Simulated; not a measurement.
# Ru2Cl6Cs2, a composed functional: a self-consistent calculation at fixed positions

Program: an electronic-structure code (development build), plane waves with its own PAW datasets. The cell is a known structure type with other elements put in, at an estimated volume. It was generated, and needn't be a real material.

## Input

Lengths are in Å, energies in eV and positions fractional. Keys for the starting density, mixing and convergence are left out.

```yaml
crystal:
  lattice:
    - [0.0, 7.349476, 0.0]
    - [7.349476, 0.0, 0.0]
    - [3.674738, 3.674738, -5.344162]
  atoms:
    - { symbol: Ru, position: [0.5, 0.5, 0.0] }
    - { symbol: Cl, position: [0.225, 0.225, 0.55] }
    - { symbol: Cl, position: [0.775, 0.775, 0.45] }
    - { symbol: Cs, position: [0.75, 0.25, 0.5] }
    - { symbol: Cs, position: [0.25, 0.75, 0.5] }
    - { symbol: Cl, position: [0.273, 0.273, 0.0] }
    - { symbol: Cl, position: [0.273, 0.727, 0.0] }
    - { symbol: Cl, position: [0.727, 0.727, 0.0] }
    - { symbol: Cl, position: [0.727, 0.273, 0.0] }
    - { symbol: Ru, position: [0.0, 0.0, 0.0] }
kpoints:
  mp_grid: { grid: [3, 3, 4], shift: [0.5, 0.5, 0.0] }
magnetization:
  spin_polarized: false
scf:
  occupations: { method: fermi_dirac, width: 0.0634 }
  lower_state_search: "off"
hamiltonian:
  pseudopotentials: { kind: paw }
  xc: { exchange: r2scan, correlation: pbe }
basis:
  ecutwfc: 500
```

## Result

- Free energy: -29662.8096 eV per cell, -2966.2810 eV per atom (its zero depends on the PAW datasets)
- Energy extrapolated to zero smearing: -29662.7571 eV per cell
- Valence electrons: 92
- k-points at the start of the run: 14
- Spin: not polarised

Electrons near each atom are the smooth valence density's integral over a sphere (radii in Å: Ru 1.40, Cl 1.28, Cs 1.40). The spheres may overlap, only waves up to 11 Å⁻¹ are summed, and the values aren't ionic charges.

| Atom | Electrons |
|---|---|
| Ru 1 | 14.88 |
| Cl 2 | 6.26 |
| Cl 3 | 6.26 |
| Cs 4 | 6.68 |
| Cs 5 | 6.68 |
| Cl 6 | 6.28 |
| Cl 7 | 6.28 |
| Cl 8 | 6.28 |
| Cl 9 | 6.28 |
| Ru 10 | 14.57 |

Long-wave Fourier components of the smooth valence density, as its integral over the cell times exp(-iG·r), in electrons:

| h k l | d, Å | Re | Im |
|---|---|---|---|
| 0 1 0 | 6.056 | -1.58 | 0.00 |
| 0 1 1 | 6.056 | -1.58 | 0.00 |
| 1 0 0 | 6.056 | -1.58 | 0.00 |
| 1 0 1 | 6.056 | -1.58 | 0.00 |
| 0 0 1 | 5.344 | 26.3 | 0.00 |
| 1 1 1 | 5.197 | 26.0 | 0.00 |
| 1 -1 0 | 5.197 | 26.0 | 0.00 |
| 1 1 0 | 3.726 | 22.6 | 0.00 |
| 1 1 2 | 3.726 | 22.6 | 0.00 |
| 1 -1 1 | 3.726 | 22.6 | 0.00 |
| 1 -1 -1 | 3.726 | 22.6 | 0.00 |
| 0 2 1 | 3.675 | 22.3 | 0.00 |
| 2 0 1 | 3.675 | 22.3 | 0.00 |
| 0 1 2 | 3.206 | -5.91 | 0.00 |

This state isn't known to be the ground state.
